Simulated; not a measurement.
# SbO6HoSr2, r2SCAN: a self-consistent calculation at fixed positions

Program: an electronic-structure code (development build), plane waves with its own PAW datasets. The cell is a known structure type with other elements put in, at an estimated volume. It was generated, and needn't be a real material.

## Input

Lengths are in Å, energies in eV and positions fractional. Keys for the starting density, mixing and convergence are left out.

```yaml
crystal:
  lattice:
    - [0.0, 4.209241, 4.209241]
    - [4.209241, 0.0, 4.209241]
    - [4.209241, 4.209241, 0.0]
  atoms:
    - { symbol: Sb, position: [0.0, 0.0, 0.0] }
    - { symbol: O, position: [0.75, 0.25, 0.25] }
    - { symbol: O, position: [0.25, 0.75, 0.25] }
    - { symbol: O, position: [0.25, 0.75, 0.75] }
    - { symbol: O, position: [0.75, 0.25, 0.75] }
    - { symbol: O, position: [0.25, 0.25, 0.75] }
    - { symbol: O, position: [0.75, 0.75, 0.25] }
    - { symbol: Ho, position: [0.5, 0.5, 0.5] }
    - { symbol: Sr, position: [0.25, 0.25, 0.25] }
    - { symbol: Sr, position: [0.75, 0.75, 0.75] }
kpoints:
  mp_grid: { grid: [4, 4, 4], shift: [0.0, 0.0, 0.0] }
magnetization:
  spin_polarized: false
scf:
  occupations: { method: fermi_dirac }
  lower_state_search: standard
hamiltonian:
  pseudopotentials: { kind: paw }
  xc: r2scan
basis:
  ecutwfc: 500
```

## Result

- Free energy: -28359.8927 eV per cell, -2835.9893 eV per atom (its zero depends on the PAW datasets)
- Energy extrapolated to zero smearing: -28359.7290 eV per cell
- Valence electrons: 92
- k-points at the start of the run: 36 (the crystal's symmetry wasn't imposed)
- Spin: not polarised

Electrons near each atom are the smooth valence density's integral over a sphere (radii in Å: Sb 1.40, O 0.95, Ho 1.40, Sr 1.40). The spheres may overlap, only waves up to 11 Å⁻¹ are summed, and the values aren't ionic charges.

| Atom | Electrons |
|---|---|
| Sb 1 | 13.30 |
| O 2 | 5.71 |
| O 3 | 5.71 |
| O 4 | 5.71 |
| O 5 | 5.71 |
| O 6 | 5.71 |
| O 7 | 5.71 |
| Ho 8 | 19.53 |
| Sr 9 | 7.92 |
| Sr 10 | 7.92 |

Long-wave Fourier components of the smooth valence density, as the integral over the cell of the density times exp(-iG·r), in electrons:

| h k l | d, Å | Re | Im |
|---|---|---|---|
| 0 0 1 | 4.860 | -5.59 | 0.00 |
| 0 1 0 | 4.860 | -5.59 | 0.00 |
| 1 0 0 | 4.860 | -5.59 | 0.00 |
| 1 1 1 | 4.860 | -5.59 | 0.00 |
| 0 1 1 | 4.209 | 25.1 | 0.00 |
| 1 0 1 | 4.209 | 25.1 | 0.00 |
| 1 1 0 | 4.209 | 25.1 | 0.00 |
| 0 1 -1 | 2.976 | 22.1 | 0.00 |
| 1 0 -1 | 2.976 | 22.1 | 0.00 |
| 1 1 2 | 2.976 | 22.1 | 0.00 |
| 1 2 1 | 2.976 | 22.1 | 0.00 |
| 1 -1 0 | 2.976 | 22.1 | 0.00 |
| 2 1 1 | 2.976 | 22.1 | 0.00 |
| 0 1 2 | 2.538 | -4.31 | 0.00 |

This state isn't known to be the ground state. Spin polarisation was switched off, and a magnetic state may lie much lower.
